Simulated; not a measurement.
# SrB6, r2SCAN: a self-consistent calculation at fixed positions

Program: an electronic-structure code (development build), plane waves with its own PAW datasets. The cell is a known structure type with other elements put in, at an estimated volume, with no exact symmetry. It was generated, and needn't be a real material.

## Input

Lengths are in Å, energies in eV and positions fractional. Keys for the starting density, mixing and convergence are left out.

```yaml
crystal:
  lattice:
    - [4.02187821, 0.13960984, -0.02097045]
    - [0.13960984, 4.167661, -0.06279964]
    - [-0.02097045, -0.06279964, 4.21107906]
  atoms:
    - { symbol: Sr, position: [0.020056, 0.97412, 0.966032] }
    - { symbol: B, position: [0.490347, 0.483842, 0.265839] }
    - { symbol: B, position: [0.533022, 0.440801, 0.812909] }
    - { symbol: B, position: [0.180409, 0.459257, 0.502747] }
    - { symbol: B, position: [0.79725, 0.512364, 0.469886] }
    - { symbol: B, position: [0.502099, 0.205375, 0.452276] }
    - { symbol: B, position: [0.494172, 0.754212, 0.542534] }
kpoints:
  mp_grid: { grid: [5, 4, 4], shift: [0.5, 0.0, 0.0] }
magnetization:
  spin_polarized: false
scf:
  occupations: { method: fermi_dirac }
  lower_state_search: "off"
hamiltonian:
  pseudopotentials: { kind: paw }
  xc: r2scan
basis:
  ecutwfc: 500
```

## Result

- Free energy: -4493.9743 eV per cell, -641.9963 eV per atom (its zero depends on the PAW datasets)
- Energy extrapolated to zero smearing: -4493.9686 eV per cell
- Valence electrons: 28
- k-points at the start of the run: 42
- Spin: not polarised

Electrons near each atom are the smooth valence density's integral over a sphere (radii in Å: Sr 1.40, B 1.15). The spheres may overlap, only waves up to 11 Å⁻¹ are summed, and the values aren't ionic charges.

| Atom | Electrons |
|---|---|
| Sr 1 | 8.10 |
| B 2 | 4.31 |
| B 3 | 3.22 |
| B 4 | 3.80 |
| B 5 | 4.05 |
| B 6 | 3.82 |
| B 7 | 3.71 |

Long-wave Fourier components of the smooth valence density, as its integral over the cell times exp(-iG·r), in electrons:

| h k l | d, Å | Re | Im |
|---|---|---|---|
| 0 0 1 | 4.210 | -1.31 | 0.77 |
| 0 1 0 | 4.159 | -1.17 | -0.21 |
| 1 0 0 | 4.015 | -0.46 | -0.44 |
| 0 1 -1 | 3.003 | 7.14 | -0.67 |
| 1 1 0 | 2.992 | 5.68 | 0.35 |
| 1 0 -1 | 2.918 | 5.57 | -1.60 |
| 0 1 1 | 2.916 | 5.71 | 2.06 |
| 1 0 1 | 2.893 | 5.63 | 0.66 |
| 1 -1 0 | 2.795 | 5.41 | -1.92 |
| 1 1 -1 | 2.471 | 4.72 | -0.33 |
| 1 1 1 | 2.407 | 5.20 | 1.06 |
| 1 -1 1 | 2.344 | 3.74 | -0.63 |
| 1 -1 -1 | 2.314 | 3.88 | -1.51 |
| 0 0 2 | 2.105 | 3.61 | 2.03 |

This state isn't known to be the ground state.
